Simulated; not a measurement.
# TeClCu3S2Se, PBE +U: a self-consistent calculation at fixed positions

Program: an electronic-structure code (development build), plane waves with its own PAW datasets. The cell is a crystal's, with a point defect. It was generated, and needn't be a real material.

## Input

Lengths are in Å, energies in eV and positions fractional. Keys for the starting density, mixing and convergence are left out.

```yaml
crystal:
  lattice:
    - [3.804978, 2.179892, 3.642273]
    - [-3.831852, 2.262525, 3.620159]
    - [0.058125, -4.340599, 3.56882]
  atoms:
    - { symbol: Te, position: [0.242735, 0.236003, 0.235408] }
    - { symbol: Cl, position: [0.571557, 0.559017, 0.56153] }
    - { symbol: Cu, position: [0.764073, 0.202405, 0.768861] }
    - { symbol: Cu, position: [0.769513, 0.747748, 0.212579] }
    - { symbol: Cu, position: [0.198282, 0.769806, 0.776716] }
    - { symbol: S, position: [0.969807, 0.461214, 0.974716] }
    - { symbol: Se, position: [0.990498, 0.989521, 0.431252] }
    - { symbol: S, position: [0.470842, 0.966486, 0.957867] }
kpoints:
  mp_grid: { grid: [3, 3, 3], shift: [0.0, 0.5, 0.0] }
magnetization:
  spin_polarized: true
scf:
  occupations: { method: fermi_dirac, width: 0.0947 }
hamiltonian:
  pseudopotentials: { kind: paw }
  xc: pbe
  hubbard:
    projectors: all-electron-ortho-atomic
    sites: [{ species: Cu, l: d, u_eff: 6.25 }]
    double_counting: amf
basis:
  ecutwfc: 420
```

## Result

- Free energy: -35208.8970 eV per cell, -4401.1121 eV per atom (its zero depends on the PAW datasets)
- Energy extrapolated to zero smearing: -35208.8961 eV per cell
- Valence electrons: 108
- k-points at the start of the run: 14
- Spin: collinear, with every site's spin moment under 0.01 μB

Electrons near each atom are the smooth valence density's integral over a sphere (radii in Å: Te 1.40, Cl 1.28, Cu 1.40, S 1.32, Se 1.40). The spheres may overlap, only waves up to 11 Å⁻¹ are summed, and the values aren't ionic charges.

| Atom | Electrons |
|---|---|
| Te 1 | 14.22 |
| Cl 2 | 6.24 |
| Cu 3 | 18.42 |
| Cu 4 | 18.46 |
| Cu 5 | 18.37 |
| S 6 | 5.37 |
| Se 7 | 15.33 |
| S 8 | 5.35 |

Long-wave Fourier components of the smooth valence density, as its integral over the cell times exp(-iG·r), in electrons:

| h k l | d, Å | Re | Im |
|---|---|---|---|
| 0 1 0 | 5.686 | 16.9 | 7.73 |
| 1 0 0 | 5.633 | 18.7 | 8.29 |
| 0 0 1 | 5.564 | 1.31 | 2.63 |
| 1 1 0 | 4.215 | 13.3 | 1.74 |
| 1 0 1 | 4.193 | -2.94 | -3.91 |
| 0 1 1 | 4.140 | -2.89 | 0.41 |
| 0 1 -1 | 3.831 | -10.1 | 1.70 |
| 1 -1 0 | 3.818 | 7.49 | -3.70 |
| 1 0 -1 | 3.760 | -8.97 | 2.62 |
| 1 1 1 | 3.610 | -23.6 | 50.8 |
| 1 -1 1 | 3.180 | -20.5 | -55.9 |
| 1 1 -1 | 3.156 | -14.1 | -47.7 |
| 1 -1 -1 | 3.117 | -17.0 | 54.6 |
| 0 2 0 | 2.843 | -31.4 | -5.23 |

This state isn't known to be the ground state.
